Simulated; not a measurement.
# HoNi5, PBE +U: a self-consistent calculation at fixed positions

Program: an electronic-structure code (development build), plane waves with its own PAW datasets. The cell matches entry 1537728 of the Crystallography Open Database, at 0.967 times its volume per atom.

## Input

Lengths are in Å, energies in eV and positions fractional. Keys for the starting density, mixing and convergence are left out.

```yaml
crystal:
  lattice:
    - [4.81263039, 0.0, 0.0]
    - [-2.40631519, 4.16786449, 0.0]
    - [0.0, 0.0, 3.92169552]
  atoms:
    - { symbol: Ho, position: [0.0, 0.0, 0.0], spin: 4.0 }
    - { symbol: Ni, position: [0.3333, 0.6667, 0.0], spin: 2.0 }
    - { symbol: Ni, position: [0.6666, 0.3333, 0.0], spin: 2.0 }
    - { symbol: Ni, position: [0.5, 0.0, 0.5], spin: 2.0 }
    - { symbol: Ni, position: [0.5, 0.5, 0.5], spin: 2.0 }
    - { symbol: Ni, position: [0.0, 0.5, 0.5], spin: 2.0 }
kpoints:
  mp_grid: { grid: [4, 4, 5], shift: [0.0, 0.0, 0.5] }
magnetization:
  spin_polarized: true
scf:
  occupations: { method: gaussian, width: 0.1814 }
hamiltonian:
  pseudopotentials: { kind: paw }
  xc: pbe
  hubbard:
    projectors: all-electron-ortho-atomic
    sites:
      - { species: Ho, l: f, u_eff: 3.73 }
      - { species: Ni, l: d, u_eff: 5.5 }
basis:
  ecutwfc: 420
```

## Result

- Free energy: -40507.1743 eV per cell, -6751.1957 eV per atom (its zero depends on the PAW datasets)
- Energy extrapolated to zero smearing: -40507.1578 eV per cell
- Valence electrons: 111
- k-points at the start of the run: 42 (the crystal's symmetry wasn't imposed)
- Spin: collinear
- Total spin moment of the cell: about 6.6 μB

Electrons near each atom are the smooth valence density's integral over a sphere (radii in Å: Ho 1.40, Ni 1.38). The spheres may overlap, only waves up to 11 Å⁻¹ are summed, and the values aren't ionic charges. The spin moments are the program's own, from other spheres that don't overlap.

| Atom | Electrons | Spin moment, μB |
|---|---|---|
| Ho 1 | 18.89 | 3.91 |
| Ni 2 | 18.10 | 0.10 |
| Ni 3 | 18.10 | 0.10 |
| Ni 4 | 17.96 | 0.89 |
| Ni 5 | 17.95 | 0.89 |
| Ni 6 | 17.98 | 0.82 |

Long-wave Fourier components of the smooth valence density, as its integral over the cell times exp(-iG·r), in electrons:

| h k l | d, Å | Re | Im |
|---|---|---|---|
| 0 1 0 | 4.168 | -14.8 | 0.00 |
| 1 0 0 | 4.168 | -14.9 | 0.00 |
| 1 -1 0 | 4.168 | -14.8 | 0.00 |
| 0 0 1 | 3.922 | 0.82 | 0.00 |
| 0 1 1 | 2.856 | 12.8 | 0.00 |
| 0 1 -1 | 2.856 | 12.8 | 0.00 |
| 1 0 1 | 2.856 | 12.8 | 0.00 |
| 1 0 -1 | 2.856 | 12.8 | 0.00 |
| 1 -1 1 | 2.856 | 12.8 | 0.00 |
| 1 -1 -1 | 2.856 | 12.8 | 0.00 |
| 1 1 0 | 2.406 | 23.2 | 0.01 |
| 1 -2 0 | 2.406 | 23.3 | 0.01 |
| 2 -1 0 | 2.406 | 23.2 | 0.02 |
| 0 2 0 | 2.084 | 31.1 | 0.00 |

A later search on this cell and these settings reached a lower state, so the state above isn't the ground state. An open f shell has many self-consistent states, and a run often ends in a higher one.
